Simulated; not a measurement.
# RhW, r2SCAN: a self-consistent calculation at fixed positions

Program: an electronic-structure code (development build), plane waves with its own PAW datasets. The system is an isolated atom, molecule or cluster in a periodic box.

## Input

Lengths are in Å, energies in eV and positions fractional. Keys for the starting density, mixing and convergence are left out.

```yaml
crystal:
  lattice:
    - [14.937258, 0.0, 0.0]
    - [0.0, 14.937258, 0.0]
    - [0.0, 0.0, 14.937258]
  atoms:
    - { symbol: Rh, position: [0.5, 0.5, 0.36421321], spin: 3.0 }
    - { symbol: W, position: [0.5, 0.5, 0.63578679], spin: -4.0 }
kpoints:
  mp_grid: { grid: [1, 1, 1], shift: [0.0, 0.0, 0.0] }
magnetization:
  spin_polarized: true
scf:
  occupations: { method: fermi_dirac, width: 0.0318 }
hamiltonian:
  pseudopotentials: { kind: paw }
  xc: r2scan
basis:
  ecutwfc: 500
```

## Result

- Free energy: -16799.4781 eV per cell, -8399.7391 eV per atom (its zero depends on the PAW datasets)
- Energy extrapolated to zero smearing: -16799.4781 eV per cell
- Valence electrons: 31
- k-points at the start of the run: 1
- Spin: collinear
- Total spin moment of the cell: about -3.0 μB

Electrons near each atom are the smooth valence density's integral over a sphere (radii in Å: Rh 1.40, W 1.40). The spheres may overlap, only waves up to 11 Å⁻¹ are summed, and the values aren't ionic charges. The spin moments are the program's own, from other spheres that don't overlap.

| Atom | Electrons | Spin moment, μB |
|---|---|---|
| Rh 1 | 15.59 | 2.47 |
| W 2 | 12.05 | -5.07 |

Long-wave Fourier components of the smooth valence density, as its integral over the cell times exp(-iG·r), in electrons:

| h k l | d, Å | Re | Im |
|---|---|---|---|
| 0 0 1 | 14.937 | -19.9 | -2.33 |
| 0 1 0 | 14.937 | -30.2 | 0.00 |
| 1 0 0 | 14.937 | -30.2 | 0.00 |
| 0 1 1 | 10.562 | 19.4 | 2.36 |
| 0 1 -1 | 10.562 | 19.4 | -2.36 |
| 1 0 1 | 10.562 | 19.4 | 2.36 |
| 1 0 -1 | 10.562 | 19.4 | -2.36 |
| 1 1 0 | 10.562 | 29.4 | 0.00 |
| 1 -1 0 | 10.562 | 29.4 | 0.00 |
| 1 1 1 | 8.624 | -18.9 | -2.39 |
| 1 1 -1 | 8.624 | -18.9 | 2.39 |
| 1 -1 1 | 8.624 | -18.9 | -2.39 |
| 1 -1 -1 | 8.624 | -18.9 | 2.39 |
| 0 0 2 | 7.469 | -3.67 | 3.16 |

This state isn't known to be the ground state.
